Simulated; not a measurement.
# Pb2O6Rb4, a composed functional: a self-consistent calculation at fixed positions

Program: an electronic-structure code (development build), plane waves with its own PAW datasets. The cell is strained, with displaced atoms. It was generated, and needn't be a real material.

## Input

Lengths are in Å, energies in eV and positions fractional. Keys for the starting density, mixing and convergence are left out.

```yaml
crystal:
  lattice:
    - [5.415995, 3.618199, -0.145142]
    - [5.450687, -3.668373, -0.285228]
    - [0.238693, -0.112364, -6.125352]
  atoms:
    - { symbol: Pb, position: [0.097697, 0.89865, 0.753568] }
    - { symbol: Pb, position: [0.90743, 0.096543, 0.253687] }
    - { symbol: O, position: [0.125069, 0.129729, 0.004943] }
    - { symbol: O, position: [0.872149, 0.89151, 0.495521] }
    - { symbol: O, position: [0.878392, 0.872244, 0.011152] }
    - { symbol: O, position: [0.130497, 0.115726, 0.498497] }
    - { symbol: O, position: [0.393226, 0.608228, 0.81596] }
    - { symbol: O, position: [0.611902, 0.388385, 0.311544] }
    - { symbol: Rb, position: [0.471375, 0.195447, 0.756886] }
    - { symbol: Rb, position: [0.514816, 0.813859, 0.249923] }
    - { symbol: Rb, position: [0.798282, 0.521516, 0.755118] }
    - { symbol: Rb, position: [0.192342, 0.485554, 0.250105] }
kpoints:
  mp_grid: { grid: [3, 3, 3], shift: [0.5, 0.0, 0.5] }
magnetization:
  spin_polarized: false
scf:
  occupations: { method: fermi_dirac }
  lower_state_search: "off"
hamiltonian:
  pseudopotentials: { kind: paw }
  xc: { exchange: rpw86, correlation: lyp }
basis:
  ecutwfc: 420
```

## Result

- Free energy: -40606.7851 eV per cell, -3383.8988 eV per atom (its zero depends on the PAW datasets)
- Energy extrapolated to zero smearing: -40606.7845 eV per cell
- Valence electrons: 100
- k-points at the start of the run: 14
- Spin: not polarised

Electrons near each atom are the smooth valence density's integral over a sphere (radii in Å: Pb 1.40, O 0.95, Rb 1.40). The spheres may overlap, only waves up to 11 Å⁻¹ are summed, and the values aren't ionic charges.

| Atom | Electrons |
|---|---|
| Pb 1 | 12.17 |
| Pb 2 | 12.31 |
| O 3 | 5.62 |
| O 4 | 5.68 |
| O 5 | 5.62 |
| O 6 | 5.65 |
| O 7 | 5.55 |
| O 8 | 5.53 |
| Rb 9 | 7.48 |
| Rb 10 | 7.48 |
| Rb 11 | 7.48 |
| Rb 12 | 7.48 |

Long-wave Fourier components of the smooth valence density, as its integral over the cell times exp(-iG·r), in electrons:

| h k l | d, Å | Re | Im |
|---|---|---|---|
| 0 0 1 | 6.108 | 0.67 | -0.90 |
| 0 1 0 | 6.066 | 17.4 | 0.07 |
| 1 0 0 | 6.025 | 16.6 | -0.78 |
| 1 1 0 | 5.421 | 21.4 | -0.25 |
| 0 1 1 | 4.474 | -9.01 | 1.96 |
| 1 0 1 | 4.317 | 7.99 | -3.88 |
| 1 0 -1 | 4.262 | -8.08 | -1.87 |
| 1 1 1 | 4.221 | -0.58 | -0.09 |
| 0 1 -1 | 4.152 | 6.83 | 3.87 |
| 1 1 -1 | 3.905 | -0.96 | 0.18 |
| 1 -1 0 | 3.641 | 23.6 | -0.46 |
| 1 2 0 | 3.247 | 3.13 | 0.45 |
| 2 1 0 | 3.228 | 4.41 | 0.93 |
| 1 -1 -1 | 3.180 | -23.3 | 2.68 |

This state isn't known to be the ground state.
